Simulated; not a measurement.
# Fe2O2, PBE +U: a self-consistent calculation at fixed positions

Program: an electronic-structure code (development build), plane waves with its own PAW datasets. The cell is a known structure type with other elements put in, at an estimated volume. It was generated, and needn't be a real material.

## Input

Lengths are in Å, energies in eV and positions fractional. Keys for the starting density, mixing and convergence are left out.

```yaml
crystal:
  lattice:
    - [2.19105699, 2.19105699, 0.0]
    - [-2.19105699, 2.19105699, 0.0]
    - [0.0, 0.0, 4.38211398]
  atoms:
    - { symbol: Fe, position: [0.0, 0.0, 0.0], spin: 4.0 }
    - { symbol: Fe, position: [0.5, 0.5, 0.5], spin: 4.0 }
    - { symbol: O, position: [0.0, 0.0, 0.5] }
    - { symbol: O, position: [0.5, 0.5, 0.0] }
kpoints:
  mp_grid: { grid: [6, 6, 4], shift: [0.0, 0.0, 0.0] }
magnetization:
  spin_polarized: true
scf:
  occupations: { method: fermi_dirac }
hamiltonian:
  pseudopotentials: { kind: paw }
  xc: pbe
  hubbard:
    projectors: all-electron-ortho-atomic
    sites: [{ species: Fe, l: d, u_eff: 3.21 }]
basis:
  ecutwfc: 420
```

## Result

- Free energy: -10092.2930 eV per cell, -2523.0733 eV per atom (its zero depends on the PAW datasets)
- Energy extrapolated to zero smearing: -10092.2925 eV per cell
- Valence electrons: 44
- k-points at the start of the run: 76 (the crystal's symmetry wasn't imposed)
- Spin: collinear
- Total spin moment of the cell: about 8.0 μB

Electrons near each atom are the smooth valence density's integral over a sphere (radii in Å: Fe 1.40, O 0.95). The spheres may overlap, only waves up to 11 Å⁻¹ are summed, and the values aren't ionic charges. The spin moments are the program's own, from other spheres that don't overlap.

| Atom | Electrons | Spin moment, μB |
|---|---|---|
| Fe 1 | 15.28 | 3.50 |
| Fe 2 | 15.28 | 3.50 |
| O 3 | 5.71 | 0.21 |
| O 4 | 5.71 | 0.21 |

Long-wave Fourier components of the smooth valence density, as its integral over the cell times exp(-iG·r), in electrons:

| h k l | d, Å | Re | Im |
|---|---|---|---|
| 0 1 1 | 2.530 | 12.5 | 0.00 |
| 0 1 -1 | 2.530 | 12.5 | 0.00 |
| 1 0 1 | 2.530 | 12.6 | 0.00 |
| 1 0 -1 | 2.530 | 12.4 | 0.00 |
| 0 0 2 | 2.191 | 25.1 | 0.00 |
| 1 1 0 | 2.191 | 25.1 | 0.00 |
| 1 -1 0 | 2.191 | 25.1 | 0.00 |
| 1 1 1 | 1.960 | 0.25 | 0.00 |
| 1 -1 1 | 1.960 | -0.25 | 0.00 |
| 0 1 2 | 1.789 | 0.15 | 0.00 |
| 0 1 -2 | 1.789 | -0.15 | 0.00 |
| 0 2 0 | 1.549 | 16.5 | 0.00 |
| 1 1 2 | 1.549 | 16.6 | 0.00 |
| 1 1 -2 | 1.549 | 16.2 | 0.00 |

This state isn't known to be the ground state.
